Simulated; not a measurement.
# NdBaFe2O5, PBE: a self-consistent calculation at fixed positions

Program: an electronic-structure code (development build), plane waves with its own PAW datasets. The cell matches entry 4113934 of the Crystallography Open Database, at 1.024 times its volume per atom.

## Input

Lengths are in Å, energies in eV and positions fractional. Keys for the starting density, mixing and convergence are left out.

```yaml
crystal:
  lattice:
    - [4.000974, 0.0, 0.0]
    - [0.0, 3.989474, 0.0]
    - [0.0, 0.0, 7.709232]
  atoms:
    - { symbol: Nd, position: [0.0, 0.0, 0.5] }
    - { symbol: Ba, position: [0.0, 0.0, 0.0] }
    - { symbol: Fe, position: [0.5, 0.5, 0.25897] }
    - { symbol: Fe, position: [0.5, 0.5, 0.74103] }
    - { symbol: O, position: [0.5, 0.5, 0.0] }
    - { symbol: O, position: [0.5, 0.0, 0.30515] }
    - { symbol: O, position: [0.5, 0.0, 0.69485] }
    - { symbol: O, position: [0.0, 0.5, 0.30424] }
    - { symbol: O, position: [0.0, 0.5, 0.69576] }
kpoints:
  mp_grid: { grid: [5, 5, 3], shift: [0.0, 0.5, 0.5] }
magnetization:
  spin_polarized: false
scf:
  occupations: { method: fermi_dirac }
  lower_state_search: "off"
hamiltonian:
  pseudopotentials: { kind: paw }
  xc: pbe
basis:
  ecutwfc: 420
```

## Result

- Free energy: -25082.4592 eV per cell, -2786.9399 eV per atom (its zero depends on the PAW datasets)
- Energy extrapolated to zero smearing: -25082.0503 eV per cell
- Valence electrons: 86
- k-points at the start of the run: 18
- Spin: not polarised

Electrons near each atom are the smooth valence density's integral over a sphere (radii in Å: Nd 1.40, Ba 1.40, Fe 1.40, O 0.95). The spheres may overlap, only waves up to 11 Å⁻¹ are summed, and the values aren't ionic charges.

| Atom | Electrons |
|---|---|
| Nd 1 | 11.46 |
| Ba 2 | 7.36 |
| Fe 3 | 15.92 |
| Fe 4 | 15.92 |
| O 5 | 5.61 |
| O 6 | 5.62 |
| O 7 | 5.62 |
| O 8 | 5.62 |
| O 9 | 5.62 |

Long-wave Fourier components of the smooth valence density, as the integral over the cell of the density times exp(-iG·r), in electrons:

| h k l | d, Å | Re | Im |
|---|---|---|---|
| 0 0 1 | 7.709 | -7.60 | 0.00 |
| 1 0 0 | 4.001 | -17.1 | 0.00 |
| 0 1 0 | 3.990 | -17.1 | 0.00 |
| 0 0 2 | 3.855 | -22.5 | 0.00 |
| 1 0 1 | 3.551 | -6.90 | 0.00 |
| 1 0 -1 | 3.551 | -6.90 | 0.00 |
| 0 1 1 | 3.543 | -6.99 | 0.00 |
| 0 1 -1 | 3.543 | -6.99 | 0.00 |
| 1 1 0 | 2.825 | 18.1 | 0.00 |
| 1 -1 0 | 2.825 | 18.1 | 0.00 |
| 1 0 2 | 2.776 | 26.1 | 0.00 |
| 1 0 -2 | 2.776 | 26.1 | 0.00 |
| 0 1 2 | 2.772 | 26.1 | 0.00 |
| 0 1 -2 | 2.772 | 26.1 | 0.00 |

This state isn't known to be the ground state. Spin polarisation was switched off, and a magnetic state may lie much lower.
